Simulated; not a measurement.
# Mo3Si6, r2SCAN: a self-consistent calculation at fixed positions

Program: an electronic-structure code (development build), plane waves with its own PAW datasets. The cell is a known structure type with other elements put in, at an estimated volume. It was generated, and needn't be a real material.

## Input

Lengths are in Å, energies in eV and positions fractional. Keys for the starting density, mixing and convergence are left out.

```yaml
crystal:
  lattice:
    - [4.791378, 0.0, 0.0]
    - [-2.395689, 4.14946, 0.0]
    - [0.0, 0.0, 6.674203]
  atoms:
    - { symbol: Mo, position: [0.5, 0.5, 0.1667] }
    - { symbol: Mo, position: [0.0, 0.5, 0.83337] }
    - { symbol: Mo, position: [0.5, 0.0, 0.50003] }
    - { symbol: Si, position: [0.8382, 0.1618, 0.1667] }
    - { symbol: Si, position: [0.6764, 0.8382, 0.83337] }
    - { symbol: Si, position: [0.8382, 0.6764, 0.50003] }
    - { symbol: Si, position: [0.1618, 0.8382, 0.1667] }
    - { symbol: Si, position: [0.3236, 0.1618, 0.83337] }
    - { symbol: Si, position: [0.1618, 0.3236, 0.50003] }
kpoints:
  mp_grid: { grid: [4, 4, 3], shift: [0.0, 0.0, 0.5] }
magnetization:
  spin_polarized: false
scf:
  occupations: { method: fermi_dirac }
  lower_state_search: "off"
hamiltonian:
  pseudopotentials: { kind: paw }
  xc: r2scan
basis:
  ecutwfc: 500
```

## Result

- Free energy: -18740.3037 eV per cell, -2082.2560 eV per atom (its zero depends on the PAW datasets)
- Energy extrapolated to zero smearing: -18740.2875 eV per cell
- Valence electrons: 66
- k-points at the start of the run: 8
- Spin: not polarised

Electrons near each atom are the smooth valence density's integral over a sphere (radii in Å: Mo 1.40, Si 1.40). The spheres may overlap, only waves up to 11 Å⁻¹ are summed, and the values aren't ionic charges.

| Atom | Electrons |
|---|---|
| Mo 1 | 12.76 |
| Mo 2 | 12.76 |
| Mo 3 | 12.76 |
| Si 4 | 3.53 |
| Si 5 | 3.53 |
| Si 6 | 3.53 |
| Si 7 | 3.53 |
| Si 8 | 3.53 |
| Si 9 | 3.53 |

Long-wave Fourier components of the smooth valence density, as its integral over the cell times exp(-iG·r), in electrons:

| h k l | d, Å | Re | Im |
|---|---|---|---|
| 1 0 0 | 4.149 | -7.61 | 0.00 |
| 1 -1 0 | 4.149 | -7.61 | 0.00 |
| 0 1 0 | 4.149 | -7.61 | 0.00 |
| 0 1 1 | 3.524 | -15.0 | 0.00 |
| 0 1 -1 | 3.524 | -15.0 | 0.00 |
| 1 0 1 | 3.524 | 7.50 | 13.0 |
| 1 0 -1 | 3.524 | 7.50 | -13.0 |
| 1 -1 1 | 3.524 | 7.49 | -13.0 |
| 1 -1 -1 | 3.524 | 7.49 | 13.0 |
| 1 0 2 | 2.600 | -5.92 | 10.3 |
| 1 0 -2 | 2.600 | -5.92 | -10.3 |
| 1 -1 2 | 2.600 | -5.93 | -10.3 |
| 1 -1 -2 | 2.600 | -5.93 | 10.3 |
| 0 1 2 | 2.600 | 11.8 | 0.00 |

This state isn't known to be the ground state.
